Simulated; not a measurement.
# B2Ta3Lu, PBE: a self-consistent calculation at fixed positions

Program: an electronic-structure code (development build), plane waves with its own PAW datasets. The cell is a known structure type with other elements put in, then strained and with its atoms displaced. It was generated, and needn't be a real material.

## Input

Lengths are in Å, energies in eV and positions fractional. Keys for the starting density, mixing and convergence are left out.

```yaml
crystal:
  lattice:
    - [5.71016, 0.019164, 0.006918]
    - [-2.838483, 4.945892, 0.000686]
    - [0.003886, 0.002688, 3.225362]
  atoms:
    - { symbol: B, position: [0.294154, 0.652521, 0.93322] }
    - { symbol: B, position: [0.64194, 0.352185, 0.030714] }
    - { symbol: Ta, position: [0.514006, 0.002491, 0.598827] }
    - { symbol: Ta, position: [0.543357, 0.488194, 0.508291] }
    - { symbol: Ta, position: [0.053617, 0.524259, 0.445998] }
    - { symbol: Lu, position: [0.011359, 0.009774, 0.074841] }
kpoints:
  mp_grid: { grid: [4, 4, 6], shift: [0.0, 0.5, 0.5] }
magnetization:
  spin_polarized: false
scf:
  occupations: { method: fermi_dirac }
  lower_state_search: "off"
hamiltonian:
  pseudopotentials: { kind: paw }
  xc: pbe
basis:
  ecutwfc: 420
```

## Result

- Free energy: -44838.7136 eV per cell, -7473.1189 eV per atom (its zero depends on the PAW datasets)
- Energy extrapolated to zero smearing: -44838.6461 eV per cell
- Valence electrons: 70
- k-points at the start of the run: 48
- Spin: not polarised

Electrons near each atom are the smooth valence density's integral over a sphere (radii in Å: B 1.15, Ta 1.40, Lu 1.40). The spheres may overlap, only waves up to 11 Å⁻¹ are summed, and the values aren't ionic charges.

| Atom | Electrons |
|---|---|
| B 1 | 3.51 |
| B 2 | 3.49 |
| Ta 3 | 11.51 |
| Ta 4 | 11.80 |
| Ta 5 | 11.75 |
| Lu 6 | 22.93 |

Long-wave Fourier components of the smooth valence density, as its integral over the cell times exp(-iG·r), in electrons:

| h k l | d, Å | Re | Im |
|---|---|---|---|
| 1 0 0 | 4.962 | 9.06 | -1.69 |
| 0 1 0 | 4.955 | 8.69 | -0.66 |
| 1 -1 0 | 4.933 | 8.93 | -1.51 |
| 0 0 1 | 3.225 | -0.87 | -5.54 |
| 1 1 0 | 2.868 | 13.8 | 0.73 |
| 2 -1 0 | 2.855 | 14.9 | 5.64 |
| 1 -2 0 | 2.851 | 13.8 | 4.27 |
| 1 0 1 | 2.708 | 17.5 | -14.0 |
| 0 1 1 | 2.705 | 18.6 | -3.71 |
| 1 -1 1 | 2.701 | 17.4 | -8.51 |
| 0 1 -1 | 2.701 | 20.0 | 1.21 |
| 1 0 -1 | 2.701 | 19.1 | 11.4 |
| 1 -1 -1 | 2.698 | 18.4 | 8.97 |
| 2 0 0 | 2.481 | 27.1 | -9.44 |

This state isn't known to be the ground state.
